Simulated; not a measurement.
# Ni2N2Li6C2B4, a composed functional: a self-consistent calculation at fixed positions

Program: an electronic-structure code (development build), plane waves with its own PAW datasets. The cell is a stack of two films. It was generated, and needn't be a real material.

## Input

Lengths are in Å, energies in eV and positions fractional. Keys for the starting density, mixing and convergence are left out.

```yaml
crystal:
  lattice:
    - [3.919321, -0.048016, 0.00271]
    - [0.046691, -3.856474, 0.051112]
    - [0.009937, -0.192737, 14.206338]
  atoms:
    - { symbol: Ni, position: [0.525321, 0.190303, 0.060222] }
    - { symbol: Ni, position: [0.98804, 0.174372, 0.261221] }
    - { symbol: "N", position: [0.495867, 0.705591, 0.079289] }
    - { symbol: "N", position: [0.997775, 0.685604, 0.266354] }
    - { symbol: Li, position: [0.975242, 0.705106, 0.132579] }
    - { symbol: Li, position: [0.504559, 0.719224, 0.326887] }
    - { symbol: C, position: [0.735092, 0.141067, 0.897702] }
    - { symbol: C, position: [0.290925, 0.660049, 0.658575] }
    - { symbol: B, position: [0.751504, 0.383789, 0.811049] }
    - { symbol: B, position: [0.999764, 0.633832, 0.763903] }
    - { symbol: B, position: [0.735907, 0.860343, 0.82024] }
    - { symbol: B, position: [0.520914, 0.628589, 0.759114] }
    - { symbol: Li, position: [0.238627, 0.157851, 0.520878] }
    - { symbol: Li, position: [0.751299, 0.663263, 0.509643] }
    - { symbol: Li, position: [0.274173, 0.641727, 0.911353] }
    - { symbol: Li, position: [0.722231, 0.128259, 0.667949] }
kpoints:
  mp_grid: { grid: [5, 5, 2], shift: [0.5, 0.0, 0.0] }
magnetization:
  spin_polarized: false
scf:
  occupations: { method: fermi_dirac }
  lower_state_search: "off"
hamiltonian:
  pseudopotentials: { kind: paw }
  xc: { exchange: r2scan, correlation: pbe }
basis:
  ecutwfc: 500
```

## Result

- Free energy: -14811.2873 eV per cell, -925.7055 eV per atom (its zero depends on the PAW datasets)
- Energy extrapolated to zero smearing: -14811.1769 eV per cell
- Valence electrons: 84
- k-points at the start of the run: 26
- Spin: not polarised

Electrons near each atom are the smooth valence density's integral over a sphere (radii in Å: Ni 1.38, N 1.02, Li 1.40, C 1.06, B 1.15). The spheres may overlap, only waves up to 11 Å⁻¹ are summed, and the values aren't ionic charges.

| Atom | Electrons |
|---|---|
| Ni 1 | 17.51 |
| Ni 2 | 17.61 |
| N 3 | 4.64 |
| N 4 | 4.74 |
| Li 5 | 3.35 |
| Li 6 | 2.73 |
| C 7 | 3.85 |
| C 8 | 3.51 |
| B 9 | 4.06 |
| B 10 | 3.46 |
| B 11 | 3.86 |
| B 12 | 3.79 |
| Li 13 | 2.47 |
| Li 14 | 2.41 |
| Li 15 | 2.66 |
| Li 16 | 2.79 |

Long-wave Fourier components of the smooth valence density, as its integral over the cell times exp(-iG·r), in electrons:

| h k l | d, Å | Re | Im |
|---|---|---|---|
| 0 0 1 | 14.203 | 18.7 | -14.9 |
| 0 0 2 | 7.101 | -12.7 | -8.95 |
| 0 0 3 | 4.734 | 6.92 | 1.29 |
| 1 0 0 | 3.918 | -1.50 | 8.15 |
| 0 1 0 | 3.855 | 6.44 | -12.3 |
| 1 0 1 | 3.778 | -17.6 | -7.79 |
| 1 0 -1 | 3.776 | -15.0 | 17.3 |
| 0 1 1 | 3.745 | -8.70 | -17.2 |
| 0 1 -1 | 3.695 | 16.1 | -0.89 |
| 0 0 4 | 3.551 | 14.4 | -24.2 |
| 1 0 2 | 3.432 | -31.6 | 10.5 |
| 1 0 -2 | 3.429 | -26.0 | -14.6 |
| 0 1 2 | 3.426 | -3.15 | -4.08 |
| 0 1 -2 | 3.350 | 4.76 | -0.47 |

This state isn't known to be the ground state.
